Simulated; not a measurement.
# C6Sc2Al6, RPBE: a self-consistent calculation at fixed positions

Program: an electronic-structure code (development build), plane waves with its own PAW datasets. The cell is a known structure type with other elements put in, at an estimated volume, with no exact symmetry. It was generated, and needn't be a real material.

## Input

Lengths are in Å, energies in eV and positions fractional. Keys for the starting density, mixing and convergence are left out.

```yaml
crystal:
  lattice:
    - [3.37579138, -0.04113906, 0.0033979]
    - [-1.72352316, 2.90390586, 0.0123139]
    - [0.01698852, 0.08090535, 16.92363996]
  atoms:
    - { symbol: C, position: [0.345135, 0.738162, 0.257017] }
    - { symbol: C, position: [0.613469, 0.293112, 0.751861] }
    - { symbol: C, position: [0.321165, 0.771581, 0.582486] }
    - { symbol: C, position: [0.660291, 0.411789, 0.085137] }
    - { symbol: C, position: [0.330962, 0.703314, 0.918014] }
    - { symbol: C, position: [0.721429, 0.389717, 0.425055] }
    - { symbol: Sc, position: [0.031946, 0.038687, 0.010798] }
    - { symbol: Sc, position: [0.975076, 0.930084, 0.514186] }
    - { symbol: Al, position: [0.412394, 0.663857, 0.134201] }
    - { symbol: Al, position: [0.646039, 0.375871, 0.631737] }
    - { symbol: Al, position: [0.310189, 0.60296, 0.365108] }
    - { symbol: Al, position: [0.680421, 0.468779, 0.866583] }
    - { symbol: Al, position: [0.335453, 0.713407, 0.746566] }
    - { symbol: Al, position: [0.70112, 0.255589, 0.233137] }
kpoints:
  mp_grid: { grid: [6, 6, 1], shift: [0.0, 0.5, 0.0] }
magnetization:
  spin_polarized: false
scf:
  occupations: { method: gaussian, width: 0.0257 }
  lower_state_search: "off"
hamiltonian:
  pseudopotentials: { kind: paw }
  xc: rpbe
basis:
  ecutwfc: 420
```

## Result

- Free energy: -9032.3109 eV per cell, -645.1651 eV per atom (its zero depends on the PAW datasets)
- Energy extrapolated to zero smearing: -9032.3108 eV per cell
- Valence electrons: 64
- k-points at the start of the run: 18
- Spin: not polarised

Electrons near each atom are the smooth valence density's integral over a sphere (radii in Å: C 1.06, Sc 1.40, Al 1.40). The spheres may overlap, only waves up to 11 Å⁻¹ are summed, and the values aren't ionic charges.

| Atom | Electrons |
|---|---|
| C 1 | 4.27 |
| C 2 | 4.20 |
| C 3 | 4.02 |
| C 4 | 3.99 |
| C 5 | 3.78 |
| C 6 | 3.75 |
| Sc 7 | 9.85 |
| Sc 8 | 10.21 |
| Al 9 | 3.19 |
| Al 10 | 2.88 |
| Al 11 | 2.70 |
| Al 12 | 2.74 |
| Al 13 | 3.18 |
| Al 14 | 3.46 |

Long-wave Fourier components of the smooth valence density, as its integral over the cell times exp(-iG·r), in electrons:

| h k l | d, Å | Re | Im |
|---|---|---|---|
| 0 0 1 | 16.923 | 0.00 | 0.29 |
| 0 0 2 | 8.461 | 14.5 | -3.53 |
| 0 0 3 | 5.641 | -0.69 | 0.63 |
| 0 0 4 | 4.231 | 13.4 | -4.66 |
| 0 0 5 | 3.385 | -0.41 | 0.64 |
| 1 -1 0 | 2.944 | 3.15 | -4.18 |
| 1 -1 -1 | 2.902 | 0.79 | 2.87 |
| 1 -1 1 | 2.899 | 3.49 | 2.29 |
| 0 1 0 | 2.883 | 5.15 | 3.43 |
| 1 0 0 | 2.882 | 3.61 | -0.46 |
| 0 1 1 | 2.846 | 0.24 | -2.76 |
| 1 0 1 | 2.844 | -0.82 | -2.74 |
| 1 0 -1 | 2.838 | -1.17 | -1.57 |
| 0 1 -1 | 2.837 | -1.51 | -4.97 |

This state isn't known to be the ground state.
